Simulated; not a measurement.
# PdTe2, PBE: a self-consistent calculation at fixed positions

Program: an electronic-structure code (development build), plane waves with its own PAW datasets. The cell is strained, with displaced atoms. It was generated, and needn't be a real material.

## Input

Lengths are in Å, energies in eV and positions fractional. Keys for the starting density, mixing and convergence are left out.

```yaml
crystal:
  lattice:
    - [1.980614, 3.466516, -0.020269]
    - [-2.057679, 3.511009, 0.042688]
    - [-0.079993, 0.016446, 5.150188]
  atoms:
    - { symbol: Pd, position: [0.907047, 0.079783, 0.982758] }
    - { symbol: Te, position: [0.416764, 0.346278, 0.235865] }
    - { symbol: Te, position: [0.775541, 0.625841, 0.77031] }
kpoints:
  mp_grid: { grid: [5, 5, 4], shift: [0.0, 0.0, 0.0] }
magnetization:
  spin_polarized: false
scf:
  occupations: { method: tetrahedron }
  lower_state_search: "off"
hamiltonian:
  pseudopotentials: { kind: paw }
  xc: pbe
basis:
  ecutwfc: 420
```

## Result

- Free energy: -20930.5343 eV per cell, -6976.8448 eV per atom (its zero depends on the PAW datasets)
- Valence electrons: 50
- k-points at the start of the run: 51
- Spin: not polarised

Electrons near each atom are the smooth valence density's integral over a sphere (radii in Å: Pd 1.40, Te 1.40). The spheres may overlap, only waves up to 11 Å⁻¹ are summed, and the values aren't ionic charges.

| Atom | Electrons |
|---|---|
| Pd 1 | 18.08 |
| Te 2 | 14.37 |
| Te 3 | 14.38 |

Long-wave Fourier components of the smooth valence density, as its integral over the cell times exp(-iG·r), in electrons:

| h k l | d, Å | Re | Im |
|---|---|---|---|
| 0 0 1 | 5.148 | 18.0 | 1.61 |
| 0 1 0 | 3.527 | -2.08 | -7.44 |
| 1 1 0 | 3.488 | 5.15 | 5.42 |
| 1 0 0 | 3.461 | 3.27 | 12.2 |
| 0 1 1 | 2.951 | -4.74 | -5.53 |
| 1 0 -1 | 2.904 | 22.9 | -3.23 |
| 1 1 1 | 2.896 | 24.4 | -5.74 |
| 1 1 -1 | 2.880 | -3.77 | 7.93 |
| 0 1 -1 | 2.870 | 21.6 | -5.13 |
| 1 0 1 | 2.841 | -5.17 | 17.0 |
| 0 0 2 | 2.574 | -5.91 | 2.79 |
| 0 1 2 | 2.110 | 13.5 | -2.02 |
| 1 0 -2 | 2.089 | 13.9 | -1.28 |
| 1 1 2 | 2.077 | 14.0 | -1.73 |

This state isn't known to be the ground state.
